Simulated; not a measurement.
# HoP, PBE with spin-orbit coupling: a self-consistent calculation at fixed positions

Program: an electronic-structure code (development build), plane waves with its own PAW datasets. The cell matches entry 1537718 of the Crystallography Open Database, at 1.052 times its volume per atom.

## Input

Lengths are in Å, energies in eV and positions fractional. Keys for the starting density, mixing and convergence are left out.

```yaml
crystal:
  lattice:
    - [0.0, 2.858012, 2.858012]
    - [2.858012, 0.0, 2.858012]
    - [2.858012, 2.858012, 0.0]
  atoms:
    - { symbol: Ho, position: [0.0, 0.0, 0.0], spin: 4, spin_axis: [0.70711, 0.70711, 0.0] }
    - { symbol: P, position: [0.5, 0.5, 0.5] }
kpoints:
  mp_grid: { grid: [5, 5, 5], shift: [0.0, 0.0, 0.0] }
magnetization:
  noncollinear: true
  spin_orbit: true
scf:
  occupations: { method: fermi_dirac, width: 0.0221 }
hamiltonian:
  pseudopotentials: { kind: paw_fr }
  xc: pbe
basis:
  ecutwfc: 420
```

## Result

- Free energy: -12091.0204 eV per cell, -6045.5102 eV per atom (its zero depends on the PAW datasets)
- Energy extrapolated to zero smearing: -12091.0180 eV per cell
- Valence electrons: 26
- k-points at the start of the run: 125 (the crystal's symmetry wasn't imposed)
- Spin: spinor wavefunctions
- Total spin moment of the cell: about (2.6, 2.6, 0.0) μB

Electrons near each atom are the smooth valence density's integral over a sphere (radii in Å: Ho 1.40, P 1.39). The spheres may overlap, only waves up to 11 Å⁻¹ are summed, and the values aren't ionic charges. The spin moments are the program's own, under a smooth weight round each atom that overlaps its neighbours', so an atom can show some of a neighbour's spin and they needn't add up to the total.

| Atom | Electrons | Spin moment (x, y, z), μB |
|---|---|---|
| Ho 1 | 18.79 | 2.46, 2.44, 0.01 |
| P 2 | 4.58 | 0.03, 0.03, 0.00 |

Long-wave Fourier components of the smooth valence density, as its integral over the cell times exp(-iG·r), in electrons:

| h k l | d, Å | Re | Im |
|---|---|---|---|
| 0 0 1 | 3.300 | 12.0 | 0.00 |
| 0 1 0 | 3.300 | 12.1 | 0.00 |
| 1 0 0 | 3.300 | 12.0 | 0.00 |
| 1 1 1 | 3.300 | 12.0 | 0.00 |
| 0 1 1 | 2.858 | 14.6 | 0.00 |
| 1 0 1 | 2.858 | 14.6 | 0.00 |
| 1 1 0 | 2.858 | 14.6 | 0.00 |
| 0 1 -1 | 2.021 | 9.73 | 0.00 |
| 1 0 -1 | 2.021 | 9.73 | 0.00 |
| 1 1 2 | 2.021 | 9.74 | 0.00 |
| 1 2 1 | 2.021 | 9.73 | 0.00 |
| 1 -1 0 | 2.021 | 9.72 | 0.00 |
| 2 1 1 | 2.021 | 9.73 | 0.00 |
| 0 1 2 | 1.723 | 7.69 | 0.00 |

A later search on this cell and these settings reached a state 5.2 meV per atom lower, so the state above isn't the ground state. An open f shell has many self-consistent states, and a run often ends in a higher one.
